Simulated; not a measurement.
# Cu2Si2Ca, a composed functional: a self-consistent calculation at fixed positions

Program: an electronic-structure code (development build), plane waves with its own PAW datasets. The cell is a known structure type with other elements put in, then strained and with its atoms displaced. It was generated, and needn't be a real material.

## Input

Lengths are in Å, energies in eV and positions fractional. Keys for the starting density, mixing and convergence are left out.

```yaml
crystal:
  lattice:
    - [0.009399, 4.161865, 0.014549]
    - [4.189248, 0.009399, -0.010147]
    - [2.111403, 2.068312, -4.973586]
  atoms:
    - { symbol: Cu, position: [0.733487, 0.304486, 0.488573], spin: 1.0 }
    - { symbol: Cu, position: [0.287916, 0.662758, 0.520549], spin: 1.0 }
    - { symbol: Si, position: [0.276814, 0.391048, 0.314939] }
    - { symbol: Si, position: [0.577361, 0.582784, 0.867376] }
    - { symbol: Ca, position: [0.964905, 0.936737, 0.035799] }
kpoints:
  mp_grid: { grid: [3, 3, 2], shift: [0, 0, 0] }
magnetization:
  spin_polarized: true
scf:
  occupations: { method: methfessel_paxton, width: 0.0682 }
hamiltonian:
  pseudopotentials: { kind: paw }
  xc: { preset: r2scan0, exx: 0.214 }
basis:
  ecutwfc: 500
```

## Result

The hybrid ran on the mesh above. Its free energy and density were then corrected to a 5×5×4 mesh, by adding the change that an r2SCAN run showed between the two meshes.

- Free energy: -16357.5631 eV per cell, -3271.5126 eV per atom (its zero depends on the PAW datasets)
- Valence electrons: 56
- k-points at the start of the run: 10
- Spin: collinear, with every site's spin moment under 0.01 μB

Electrons near each atom are the smooth valence density's integral over a sphere (radii in Å: Cu 1.40, Si 1.40, Ca 1.40). The spheres may overlap, only waves up to 11 Å⁻¹ are summed, and the values aren't ionic charges.

| Atom | Electrons |
|---|---|
| Cu 1 | 18.87 |
| Cu 2 | 18.92 |
| Si 3 | 4.29 |
| Si 4 | 3.31 |
| Ca 5 | 8.47 |

Long-wave Fourier components of the smooth valence density, as its integral over the cell times exp(-iG·r), in electrons:

| h k l | d, Å | Re | Im |
|---|---|---|---|
| 0 0 1 | 4.976 | -25.8 | -1.25 |
| 0 1 1 | 3.868 | 15.2 | 3.28 |
| 0 1 0 | 3.854 | -10.7 | 0.94 |
| 1 0 0 | 3.849 | -0.87 | 0.86 |
| 1 0 1 | 3.830 | 11.9 | -0.48 |
| 1 1 1 | 2.959 | -21.5 | 1.80 |
| 1 -1 0 | 2.946 | -16.1 | 3.84 |
| 0 1 2 | 2.607 | -1.38 | -1.24 |
| 1 0 -1 | 2.603 | 6.76 | 2.75 |
| 0 1 -1 | 2.594 | 18.4 | 4.92 |
| 1 0 2 | 2.585 | -4.79 | -0.04 |
| 1 1 0 | 2.545 | 29.8 | 3.74 |
| 1 -1 -1 | 2.544 | 27.7 | -3.29 |
| 1 1 2 | 2.542 | 31.7 | 0.05 |

This state isn't known to be the ground state.
